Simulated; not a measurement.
# ZrCs2F6, LDA: a self-consistent calculation at fixed positions

Program: an electronic-structure code (development build), plane waves with its own PAW datasets. The cell is a known structure type with other elements put in, then strained and with its atoms displaced. It was generated, and needn't be a real material.

## Input

Lengths are in Å, energies in eV and positions fractional. Keys for the starting density, mixing and convergence are left out.

```yaml
crystal:
  lattice:
    - [6.238247, 0.014752, 0.056511]
    - [-3.106348, 5.454086, -0.002621]
    - [0.045515, 0.02384, 5.145189]
  atoms:
    - { symbol: Zr, position: [0.001283, 0.018298, 0.005915] }
    - { symbol: Cs, position: [0.678823, 0.326256, 0.319888] }
    - { symbol: Cs, position: [0.338072, 0.66197, 0.70391] }
    - { symbol: F, position: [0.134775, 0.839807, 0.188637] }
    - { symbol: F, position: [0.148415, 0.296919, 0.223825] }
    - { symbol: F, position: [0.703929, 0.84851, 0.196525] }
    - { symbol: F, position: [0.833104, 0.137897, 0.827524] }
    - { symbol: F, position: [0.293796, 0.142785, 0.80532] }
    - { symbol: F, position: [0.846491, 0.70054, 0.785142] }
kpoints:
  mp_grid: { grid: [4, 4, 4], shift: [0.0, 0.0, 0.0] }
magnetization:
  spin_polarized: false
scf:
  occupations: { method: fermi_dirac, width: 0.1172 }
  lower_state_search: "off"
hamiltonian:
  pseudopotentials: { kind: paw }
  xc: lda
basis:
  ecutwfc: 420
```

## Result

- Free energy: -19862.8353 eV per cell, -2206.9817 eV per atom (its zero depends on the PAW datasets)
- Energy extrapolated to zero smearing: -19862.8353 eV per cell
- Valence electrons: 72
- k-points at the start of the run: 36
- Spin: not polarised

Electrons near each atom are the smooth valence density's integral over a sphere (radii in Å: Zr 1.40, Cs 1.40, F 0.96). The spheres may overlap, only waves up to 11 Å⁻¹ are summed, and the values aren't ionic charges.

| Atom | Electrons |
|---|---|
| Zr 1 | 11.57 |
| Cs 2 | 6.67 |
| Cs 3 | 6.67 |
| F 4 | 6.73 |
| F 5 | 6.75 |
| F 6 | 6.77 |
| F 7 | 6.80 |
| F 8 | 6.76 |
| F 9 | 6.69 |

Long-wave Fourier components of the smooth valence density, as its integral over the cell times exp(-iG·r), in electrons:

| h k l | d, Å | Re | Im |
|---|---|---|---|
| 0 1 0 | 5.461 | 14.7 | -0.41 |
| 1 0 0 | 5.427 | 14.9 | 1.14 |
| 1 -1 0 | 5.406 | 14.4 | 1.21 |
| 0 0 1 | 5.144 | 17.0 | -0.38 |
| 1 0 1 | 3.772 | 11.3 | -1.61 |
| 0 1 1 | 3.762 | 13.0 | -0.21 |
| 1 -1 1 | 3.747 | 12.5 | 1.12 |
| 0 1 -1 | 3.727 | 13.8 | -0.09 |
| 1 -1 -1 | 3.707 | 9.42 | 1.37 |
| 1 0 -1 | 3.697 | 12.3 | 2.20 |
| 1 1 0 | 3.151 | 2.57 | 0.45 |
| 1 -2 0 | 3.138 | 2.42 | 0.39 |
| 2 -1 0 | 3.119 | 2.58 | -1.32 |
| 0 2 0 | 2.731 | -11.9 | -2.13 |

This state isn't known to be the ground state.
